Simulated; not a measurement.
# KOsBr6, PBE: a self-consistent calculation at fixed positions

Program: an electronic-structure code (development build), plane waves with its own PAW datasets. The cell is a crystal's, with a point defect. It was generated, and needn't be a real material.

## Input

Lengths are in Å, energies in eV and positions fractional. Keys for the starting density, mixing and convergence are left out.

```yaml
crystal:
  lattice:
    - [0.045253, 5.208503, 5.048169]
    - [5.031213, 0.020521, 5.072901]
    - [5.12906, 5.331081, -0.077326]
  atoms:
    - { symbol: K, position: [0.235264, 0.245728, 0.25194] }
    - { symbol: Os, position: [0.998297, 0.010176, 0.986766] }
    - { symbol: Br, position: [0.74818, 0.254717, 0.241536] }
    - { symbol: Br, position: [0.254752, 0.748043, 0.246905] }
    - { symbol: Br, position: [0.234762, 0.756238, 0.771352] }
    - { symbol: Br, position: [0.749077, 0.246971, 0.758709] }
    - { symbol: Br, position: [0.235662, 0.228952, 0.755184] }
    - { symbol: Br, position: [0.764633, 0.750285, 0.221609] }
kpoints:
  mp_grid: { grid: [3, 3, 3], shift: [0.5, 0.5, 0.0] }
magnetization:
  spin_polarized: false
scf:
  occupations: { method: fermi_dirac }
  lower_state_search: "off"
hamiltonian:
  pseudopotentials: { kind: paw }
  xc: pbe
basis:
  ecutwfc: 420
```

## Result

- Free energy: -29625.2743 eV per cell, -3703.1593 eV per atom (its zero depends on the PAW datasets)
- Energy extrapolated to zero smearing: -29625.1155 eV per cell
- Valence electrons: 67
- k-points at the start of the run: 14
- Spin: not polarised

Electrons near each atom are the smooth valence density's integral over a sphere (radii in Å: K 1.40, Os 1.40, Br 1.40). The spheres may overlap, only waves up to 11 Å⁻¹ are summed, and the values aren't ionic charges.

| Atom | Electrons |
|---|---|
| K 1 | 7.79 |
| Os 2 | 14.74 |
| Br 3 | 6.04 |
| Br 4 | 5.99 |
| Br 5 | 6.13 |
| Br 6 | 6.05 |
| Br 7 | 6.16 |
| Br 8 | 6.05 |

Long-wave Fourier components of the smooth valence density, as its integral over the cell times exp(-iG·r), in electrons:

| h k l | d, Å | Re | Im |
|---|---|---|---|
| 0 0 1 | 6.045 | 16.1 | -6.28 |
| 1 1 1 | 5.925 | 14.1 | 7.69 |
| 0 1 0 | 5.893 | 14.5 | -7.99 |
| 1 0 0 | 5.859 | 15.4 | -7.01 |
| 1 0 1 | 5.257 | 16.1 | 1.84 |
| 1 1 0 | 5.098 | 16.2 | -1.94 |
| 0 1 1 | 5.056 | 15.9 | 2.28 |
| 0 1 -1 | 3.696 | 8.65 | -1.52 |
| 1 1 2 | 3.696 | 8.51 | 4.11 |
| 2 1 1 | 3.625 | 8.64 | 1.01 |
| 1 0 -1 | 3.608 | 8.89 | -0.29 |
| 1 -1 0 | 3.595 | 8.58 | 0.23 |
| 1 2 1 | 3.572 | 8.81 | -0.65 |
| 1 0 2 | 3.195 | 10.3 | 7.11 |

This state isn't known to be the ground state.
